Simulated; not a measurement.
# ZrBa2Sb2, a composed functional: a self-consistent calculation at fixed positions

Program: an electronic-structure code (development build), plane waves with its own PAW datasets. The cell is a known structure type with other elements put in, then strained and with its atoms displaced. It was generated, and needn't be a real material.

## Input

Lengths are in Å, energies in eV and positions fractional. Keys for the starting density, mixing and convergence are left out.

```yaml
crystal:
  lattice:
    - [-2.311553, 3.727494, 4.801261]
    - [4.592864, -0.005069, -0.010734]
    - [2.303438, 3.690575, -4.776528]
  atoms:
    - { symbol: Zr, position: [0.925318, 0.963762, 0.997742] }
    - { symbol: Ba, position: [0.705461, 0.266107, 0.286434] }
    - { symbol: Ba, position: [0.297118, 0.79649, 0.726152] }
    - { symbol: Sb, position: [0.728468, 0.583032, 0.669365] }
    - { symbol: Sb, position: [0.331674, 0.505632, 0.330144] }
kpoints:
  mp_grid: { grid: [2, 3, 2], shift: [0, 0, 0] }
magnetization:
  spin_polarized: false
scf:
  occupations: { method: fermi_dirac, width: 0.0145 }
hamiltonian:
  pseudopotentials: { kind: paw }
  xc:
    exchange: pbe
    correlation: pbe
    exx: [{ coeff: 0.382, omega: 0.464 }, { coeff: 0.115 }]
basis:
  ecutwfc: 420
```

## Result

The hybrid ran on the mesh above. Its free energy and density were then corrected to a 3×4×3 mesh, by adding the change that a PBE run showed between the two meshes.

- Free energy: -29082.1406 eV per cell, -5816.4281 eV per atom (its zero depends on the PAW datasets)
- Valence electrons: 62
- k-points at the start of the run: 8
- Spin: not polarised

Electrons near each atom are the smooth valence density's integral over a sphere (radii in Å: Zr 1.40, Ba 1.40, Sb 1.40). The spheres may overlap, only waves up to 11 Å⁻¹ are summed, and the values aren't ionic charges.

| Atom | Electrons |
|---|---|
| Zr 1 | 9.81 |
| Ba 2 | 7.48 |
| Ba 3 | 7.41 |
| Sb 4 | 13.29 |
| Sb 5 | 13.23 |

Long-wave Fourier components of the smooth valence density, as its integral over the cell times exp(-iG·r), in electrons:

| h k l | d, Å | Re | Im |
|---|---|---|---|
| 1 0 0 | 5.881 | -3.56 | 5.93 |
| 0 0 1 | 5.843 | -5.52 | 0.20 |
| 1 0 -1 | 4.783 | 19.8 | -1.03 |
| 1 -1 -1 | 4.148 | -10.5 | 0.76 |
| 0 1 0 | 4.133 | -12.0 | 7.60 |
| 1 -1 0 | 3.909 | 9.14 | 1.03 |
| 0 1 1 | 3.901 | 2.82 | 2.79 |
| 1 0 1 | 3.709 | 1.84 | 5.74 |
| 2 -1 -1 | 3.038 | 16.4 | 4.20 |
| 1 -1 -2 | 3.024 | 18.8 | 3.36 |
| 1 1 0 | 3.022 | 11.9 | 1.80 |
| 0 1 -1 | 3.016 | 23.8 | -3.06 |
| 2 0 0 | 2.941 | -15.3 | 9.79 |
| 2 0 -1 | 2.937 | 5.64 | 5.41 |

This state isn't known to be the ground state.
